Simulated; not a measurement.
# Sr4O6Br2Mn2, PBE: a self-consistent calculation at fixed positions

Program: an electronic-structure code (development build), plane waves with its own PAW datasets. The cell is a known structure type with other elements put in, then strained and with its atoms displaced. It was generated, and needn't be a real material.

## Input

Lengths are in Å, energies in eV and positions fractional. Keys for the starting density, mixing and convergence are left out.

```yaml
crystal:
  lattice:
    - [3.867152, 0.069648, 0.00632]
    - [0.069648, 3.854826, -0.021226]
    - [0.024245, -0.081426, 14.813581]
  atoms:
    - { symbol: Sr, position: [0.254898, 0.249684, 0.332134] }
    - { symbol: Sr, position: [0.74779, 0.757689, 0.651134] }
    - { symbol: O, position: [0.726139, 0.256931, 0.24022] }
    - { symbol: O, position: [0.271079, 0.714723, 0.235973] }
    - { symbol: O, position: [0.262007, 0.756632, 0.768008] }
    - { symbol: O, position: [0.723054, 0.22256, 0.778696] }
    - { symbol: Br, position: [0.756735, 0.702998, 0.419766] }
    - { symbol: Br, position: [0.239256, 0.266488, 0.578021] }
    - { symbol: O, position: [0.73101, 0.793827, 0.083891] }
    - { symbol: O, position: [0.278732, 0.254547, 0.917181] }
    - { symbol: Sr, position: [0.251592, 0.262523, 0.091918] }
    - { symbol: Sr, position: [0.812291, 0.775511, 0.919159] }
    - { symbol: Mn, position: [0.735374, 0.73514, 0.208174], spin: 4.5 }
    - { symbol: Mn, position: [0.238897, 0.256229, 0.794865], spin: 4.5 }
kpoints:
  mp_grid: { grid: [5, 5, 2], shift: [0.5, 0.5, 0.0] }
magnetization:
  spin_polarized: true
scf:
  occupations: { method: cold, width: 0.1802 }
hamiltonian:
  pseudopotentials: { kind: paw }
  xc: pbe
basis:
  ecutwfc: 420
```

## Result

- Free energy: -30960.8172 eV per cell, -2211.4869 eV per atom (its zero depends on the PAW datasets)
- Energy extrapolated to zero smearing: -30960.8207 eV per cell
- Valence electrons: 120
- k-points at the start of the run: 26
- Spin: collinear
- Total spin moment of the cell: about 8.0 μB

Electrons near each atom are the smooth valence density's integral over a sphere (radii in Å: Sr 1.40, O 0.95, Br 1.40, Mn 1.40). The spheres may overlap, only waves up to 11 Å⁻¹ are summed, and the values aren't ionic charges. The spin moments are the program's own, from other spheres that don't overlap.

| Atom | Electrons | Spin moment, μB |
|---|---|---|
| Sr 1 | 8.31 | 0.01 |
| Sr 2 | 8.14 | 0.00 |
| O 3 | 5.74 | 0.07 |
| O 4 | 5.74 | 0.06 |
| O 5 | 5.68 | 0.05 |
| O 6 | 5.69 | 0.07 |
| Br 7 | 6.22 | 0.02 |
| Br 8 | 6.23 | 0.01 |
| O 9 | 5.69 | 0.11 |
| O 10 | 5.69 | 0.09 |
| Sr 11 | 8.07 | 0.01 |
| Sr 12 | 8.09 | 0.01 |
| Mn 13 | 15.35 | 3.07 |
| Mn 14 | 15.37 | 2.89 |

Long-wave Fourier components of the smooth valence density, as its integral over the cell times exp(-iG·r), in electrons:

| h k l | d, Å | Re | Im |
|---|---|---|---|
| 0 0 1 | 14.813 | 15.0 | -1.41 |
| 0 0 2 | 7.406 | -33.1 | 0.92 |
| 0 0 3 | 4.938 | -13.3 | 3.60 |
| 1 0 0 | 3.865 | -2.09 | -0.43 |
| 0 1 0 | 3.853 | -1.39 | -0.48 |
| 1 0 1 | 3.743 | 15.3 | 2.48 |
| 0 1 -1 | 3.739 | -12.3 | -4.31 |
| 1 0 -1 | 3.737 | -15.4 | -3.73 |
| 0 1 1 | 3.719 | 17.1 | 2.75 |
| 0 0 4 | 3.703 | 6.45 | -3.64 |
| 0 1 -2 | 3.434 | -13.5 | 1.23 |
| 1 0 2 | 3.432 | 16.9 | 3.55 |
| 1 0 -2 | 3.422 | -10.1 | -0.79 |
| 0 1 2 | 3.403 | 16.6 | 0.93 |

This state isn't known to be the ground state.
